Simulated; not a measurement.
# Hg2Cl8PdRb2, PBEsol: a self-consistent calculation at fixed positions

Program: an electronic-structure code (development build), plane waves with its own PAW datasets. The cell is strained, with displaced atoms. It was generated, and needn't be a real material.

## Input

Lengths are in Å, energies in eV and positions fractional. Keys for the starting density, mixing and convergence are left out.

```yaml
crystal:
  lattice:
    - [5.462368, 3.140351, -0.018316]
    - [5.563914, -3.310838, -0.097655]
    - [3.326938, -0.157544, -9.232914]
  atoms:
    - { symbol: Hg, position: [0.145314, 0.097948, 0.622942] }
    - { symbol: Hg, position: [0.862465, 0.874173, 0.399333] }
    - { symbol: Cl, position: [0.934903, 0.896461, 0.67255] }
    - { symbol: Cl, position: [0.060948, 0.067028, 0.322411] }
    - { symbol: Cl, position: [0.854976, 0.396627, 0.86605] }
    - { symbol: Cl, position: [0.611257, 0.135744, 0.136703] }
    - { symbol: Cl, position: [0.10213, 0.613083, 0.139211] }
    - { symbol: Cl, position: [0.366396, 0.902649, 0.858846] }
    - { symbol: Pd, position: [0.994898, 0.01381, 0.986453] }
    - { symbol: Rb, position: [0.39519, 0.387128, 0.807771] }
    - { symbol: Rb, position: [0.588609, 0.64138, 0.166597] }
    - { symbol: Cl, position: [0.336494, 0.375267, 0.496563] }
    - { symbol: Cl, position: [0.633303, 0.675509, 0.481251] }
kpoints:
  mp_grid: { grid: [4, 3, 2], shift: [0.0, 0.0, 0.5] }
magnetization:
  spin_polarized: true
scf:
  occupations: { method: fermi_dirac }
hamiltonian:
  pseudopotentials: { kind: paw }
  xc: pbesol
basis:
  ecutwfc: 420
```

## Result

- Free energy: -49174.7231 eV per cell, -3782.6710 eV per atom (its zero depends on the PAW datasets)
- Energy extrapolated to zero smearing: -49174.7229 eV per cell
- Valence electrons: 132
- k-points at the start of the run: 12
- Spin: collinear, with every site's spin moment under 0.01 μB

Electrons near each atom are the smooth valence density's integral over a sphere (radii in Å: Hg 1.40, Cl 1.28, Pd 1.40, Rb 1.40). The spheres may overlap, only waves up to 11 Å⁻¹ are summed, and the values aren't ionic charges.

| Atom | Electrons |
|---|---|
| Hg 1 | 18.69 |
| Hg 2 | 19.04 |
| Cl 3 | 6.37 |
| Cl 4 | 6.56 |
| Cl 5 | 6.28 |
| Cl 6 | 6.23 |
| Cl 7 | 6.19 |
| Cl 8 | 6.33 |
| Pd 9 | 17.54 |
| Rb 10 | 7.47 |
| Rb 11 | 7.47 |
| Cl 12 | 6.17 |
| Cl 13 | 6.31 |

Long-wave Fourier components of the smooth valence density, as its integral over the cell times exp(-iG·r), in electrons:

| h k l | d, Å | Re | Im |
|---|---|---|---|
| 0 0 1 | 9.195 | -6.71 | 2.91 |
| 0 1 0 | 5.523 | 34.5 | 3.18 |
| 1 0 0 | 5.419 | 29.4 | -0.58 |
| 1 1 1 | 5.374 | 34.4 | -1.32 |
| 0 1 1 | 5.235 | 11.3 | -1.98 |
| 1 1 0 | 5.166 | 17.9 | 0.10 |
| 1 0 1 | 5.042 | 16.5 | 2.91 |
| 0 0 2 | 4.598 | 12.8 | 1.69 |
| 1 0 -1 | 4.367 | -21.9 | -0.76 |
| 0 1 -1 | 4.354 | -21.9 | -7.80 |
| 1 1 2 | 4.247 | -5.75 | 3.56 |
| 0 1 2 | 3.958 | 1.89 | 2.99 |
| 1 1 -1 | 3.954 | -2.37 | -6.10 |
| 1 0 2 | 3.827 | -3.74 | 6.55 |

This state isn't known to be the ground state.
